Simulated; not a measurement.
# N2Ti2I2F, PBE +U: a self-consistent calculation at fixed positions

Program: an electronic-structure code (development build), plane waves with its own PAW datasets. The cell is a crystal's, with a point defect. It was generated, and needn't be a real material.

## Input

Lengths are in Å, energies in eV and positions fractional. Keys for the starting density, mixing and convergence are left out.

```yaml
crystal:
  lattice:
    - [4.047782, 0.002928, -0.000304]
    - [0.002611, 3.607869, 0.001393]
    - [-0.00069, 0.003549, 9.200538]
  atoms:
    - { symbol: "N", position: [0.98695, 0.051244, 0.982019] }
    - { symbol: "N", position: [0.484288, 0.505865, 0.028199] }
    - { symbol: Ti, position: [0.960289, 0.505971, 0.059451], spin: 1.0 }
    - { symbol: Ti, position: [0.48479, 0.968236, 0.914448], spin: 1.0 }
    - { symbol: I, position: [0.016571, 0.977173, 0.304341] }
    - { symbol: I, position: [0.478577, 0.450808, 0.700849] }
    - { symbol: F, position: [0.510743, 0.425522, 0.373093] }
kpoints:
  mp_grid: { grid: [5, 5, 2], shift: [0.5, 0.5, 0.0] }
magnetization:
  spin_polarized: true
scf:
  occupations: { method: cold, width: 0.2925 }
  lower_state_search: "off"
hamiltonian:
  pseudopotentials: { kind: paw }
  xc: pbe
  hubbard:
    projectors: all-electron-ortho-atomic
    sites: [{ l: d, u_eff: 6.78, site: 2 }, { l: d, u_eff: 6.78, site: 3 }]
basis:
  ecutwfc: 420
```

## Result

- Free energy: -21592.8963 eV per cell, -3084.6995 eV per atom (its zero depends on the PAW datasets)
- Energy extrapolated to zero smearing: -21592.9048 eV per cell
- Valence electrons: 75
- k-points at the start of the run: 26
- Spin: collinear
- Total spin moment of the cell: about -0.9 μB

Electrons near each atom are the smooth valence density's integral over a sphere (radii in Å: N 1.02, Ti 1.40, I 1.40, F 0.96). The spheres may overlap, only waves up to 11 Å⁻¹ are summed, and the values aren't ionic charges. The spin moments are the program's own, from other spheres that don't overlap.

| Atom | Electrons | Spin moment, μB |
|---|---|---|
| N 1 | 5.10 | -0.01 |
| N 2 | 5.02 | -0.01 |
| Ti 3 | 11.62 | 0.01 |
| Ti 4 | 11.18 | -0.01 |
| I 5 | 14.98 | -0.36 |
| I 6 | 15.21 | 0.00 |
| F 7 | 6.57 | -0.31 |

Long-wave Fourier components of the smooth valence density, as its integral over the cell times exp(-iG·r), in electrons:

| h k l | d, Å | Re | Im |
|---|---|---|---|
| 0 0 1 | 9.200 | 14.5 | -3.44 |
| 0 0 2 | 4.600 | -1.82 | 8.36 |
| 1 0 0 | 4.048 | -6.42 | -1.29 |
| 1 0 -1 | 3.705 | 2.56 | 25.6 |
| 1 0 1 | 3.705 | 5.93 | -22.1 |
| 0 1 0 | 3.608 | -5.39 | -3.80 |
| 0 1 1 | 3.360 | 4.73 | -6.05 |
| 0 1 -1 | 3.358 | -0.02 | 11.7 |
| 0 0 3 | 3.067 | 30.3 | -4.59 |
| 1 0 -2 | 3.039 | 1.27 | 5.35 |
| 1 0 2 | 3.039 | 3.53 | 0.48 |
| 0 1 2 | 2.840 | -2.38 | 20.2 |
| 0 1 -2 | 2.838 | -0.74 | -17.6 |
| 1 1 0 | 2.695 | 15.9 | 2.43 |

This state isn't known to be the ground state.
